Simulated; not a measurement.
# Nd2O2I2, r2SCAN +U: a self-consistent calculation at fixed positions

Program: an electronic-structure code (development build), plane waves with its own PAW datasets. The cell is a known structure type with other elements put in, at an estimated volume. It was generated, and needn't be a real material.

## Input

Lengths are in Å, energies in eV and positions fractional. Keys for the starting density, mixing and convergence are left out.

```yaml
crystal:
  lattice:
    - [3.938894, 0.0, 0.0]
    - [0.0, 3.938894, 0.0]
    - [0.0, 0.0, 9.061528]
  atoms:
    - { symbol: Nd, position: [0.0, 0.5, 0.12] }
    - { symbol: Nd, position: [0.5, 0.0, 0.88] }
    - { symbol: O, position: [0.0, 0.0, 0.0] }
    - { symbol: O, position: [0.5, 0.5, 0.0] }
    - { symbol: I, position: [0.0, 0.5, 0.675] }
    - { symbol: I, position: [0.5, 0.0, 0.325] }
kpoints:
  mp_grid: { grid: [5, 5, 2], shift: [0.0, 0.0, 0.0] }
magnetization:
  spin_polarized: false
scf:
  occupations: { method: gaussian, width: 0.1264 }
hamiltonian:
  pseudopotentials: { kind: paw }
  xc: r2scan
  hubbard:
    projectors: all-electron-ortho-atomic
    sites: [{ species: Nd, l: f, u_eff: 4.48 }]
basis:
  ecutwfc: 500
```

## Result

- Free energy: -30886.2486 eV per cell, -5147.7081 eV per atom (its zero depends on the PAW datasets)
- Energy extrapolated to zero smearing: -30886.2124 eV per cell
- Valence electrons: 74
- k-points at the start of the run: 26 (the crystal's symmetry wasn't imposed)
- Spin: not polarised

Electrons near each atom are the smooth valence density's integral over a sphere (radii in Å: Nd 1.40, O 0.95, I 1.40). The spheres may overlap, only waves up to 11 Å⁻¹ are summed, and the values aren't ionic charges.

| Atom | Electrons |
|---|---|
| Nd 1 | 11.67 |
| Nd 2 | 11.67 |
| O 3 | 5.83 |
| O 4 | 5.83 |
| I 5 | 15.18 |
| I 6 | 15.18 |

Eigenvalues of the Hubbard occupation matrices (for one spin):

- Nd 1 4f: 0.01 0.01 0.01 0.01 0.02 0.53 1.00
- Nd 2 4f: 0.01 0.01 0.01 0.01 0.02 0.53 1.00

Long-wave Fourier components of the smooth valence density, as its integral over the cell times exp(-iG·r), in electrons:

| h k l | d, Å | Re | Im |
|---|---|---|---|
| 0 0 1 | 9.062 | 15.6 | 0.00 |
| 0 0 2 | 4.531 | -3.57 | 0.00 |
| 0 1 1 | 3.612 | 0.00 | -9.98 |
| 0 1 -1 | 3.612 | 0.00 | 10.0 |
| 1 0 1 | 3.612 | 0.00 | 9.98 |
| 1 0 -1 | 3.612 | 0.00 | -10.0 |
| 0 0 3 | 3.021 | 20.8 | 0.00 |
| 0 1 2 | 2.973 | 0.00 | 29.2 |
| 0 1 -2 | 2.973 | 0.01 | -29.2 |
| 1 0 2 | 2.973 | 0.00 | -29.2 |
| 1 0 -2 | 2.973 | 0.01 | 29.2 |
| 1 1 0 | 2.785 | -22.0 | 0.00 |
| 1 -1 0 | 2.785 | -22.0 | 0.01 |
| 1 1 1 | 2.662 | 8.50 | 0.00 |

This state isn't known to be the ground state.
